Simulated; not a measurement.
# NTlCa3, PBE: a self-consistent calculation at fixed positions

Program: an electronic-structure code (development build), plane waves with its own PAW datasets. The cell is a known structure type with other elements put in, then strained and with its atoms displaced. It was generated, and needn't be a real material.

## Input

Lengths are in Å, energies in eV and positions fractional. Keys for the starting density, mixing and convergence are left out.

```yaml
crystal:
  lattice:
    - [5.212994, -0.06867, -0.036296]
    - [-0.06867, 4.903149, -0.16602]
    - [-0.036296, -0.16602, 4.963362]
  atoms:
    - { symbol: "N", position: [0.460626, 0.517997, 0.506349] }
    - { symbol: Tl, position: [0.029245, 0.044841, 0.985298] }
    - { symbol: Ca, position: [0.997426, 0.532259, 0.49956] }
    - { symbol: Ca, position: [0.472719, 0.073841, 0.4751] }
    - { symbol: Ca, position: [0.534257, 0.498371, 0.025811] }
kpoints:
  mp_grid: { grid: [4, 4, 4], shift: [0.0, 0.0, 0.5] }
magnetization:
  spin_polarized: false
scf:
  occupations: { method: fermi_dirac }
  lower_state_search: "off"
hamiltonian:
  pseudopotentials: { kind: paw }
  xc: pbe
basis:
  ecutwfc: 420
```

## Result

- Free energy: -17281.3058 eV per cell, -3456.2612 eV per atom (its zero depends on the PAW datasets)
- Energy extrapolated to zero smearing: -17281.2500 eV per cell
- Valence electrons: 48
- k-points at the start of the run: 32
- Spin: not polarised

Electrons near each atom are the smooth valence density's integral over a sphere (radii in Å: N 1.02, Tl 1.40, Ca 1.40). The spheres may overlap, only waves up to 11 Å⁻¹ are summed, and the values aren't ionic charges.

| Atom | Electrons |
|---|---|
| N 1 | 4.70 |
| Tl 2 | 11.32 |
| Ca 3 | 8.46 |
| Ca 4 | 8.61 |
| Ca 5 | 8.49 |

Long-wave Fourier components of the smooth valence density, as its integral over the cell times exp(-iG·r), in electrons:

| h k l | d, Å | Re | Im |
|---|---|---|---|
| 1 0 0 | 5.211 | -1.91 | -2.61 |
| 0 0 1 | 4.955 | -2.17 | -1.34 |
| 0 1 0 | 4.894 | -3.18 | -4.26 |
| 1 0 -1 | 3.619 | 5.49 | -0.73 |
| 1 -1 0 | 3.618 | 6.81 | -4.41 |
| 0 1 -1 | 3.605 | 6.47 | -1.97 |
| 1 0 1 | 3.563 | 5.87 | 4.38 |
| 1 1 0 | 3.518 | 5.07 | -1.34 |
| 0 1 1 | 3.370 | 5.55 | -0.47 |
| 1 -1 1 | 2.978 | 17.8 | 3.25 |
| 1 1 -1 | 2.952 | 18.2 | -7.85 |
| 1 -1 -1 | 2.869 | 18.8 | 2.03 |
| 1 1 1 | 2.792 | 17.9 | -6.20 |
| 2 0 0 | 2.606 | 22.2 | -0.83 |

This state isn't known to be the ground state.
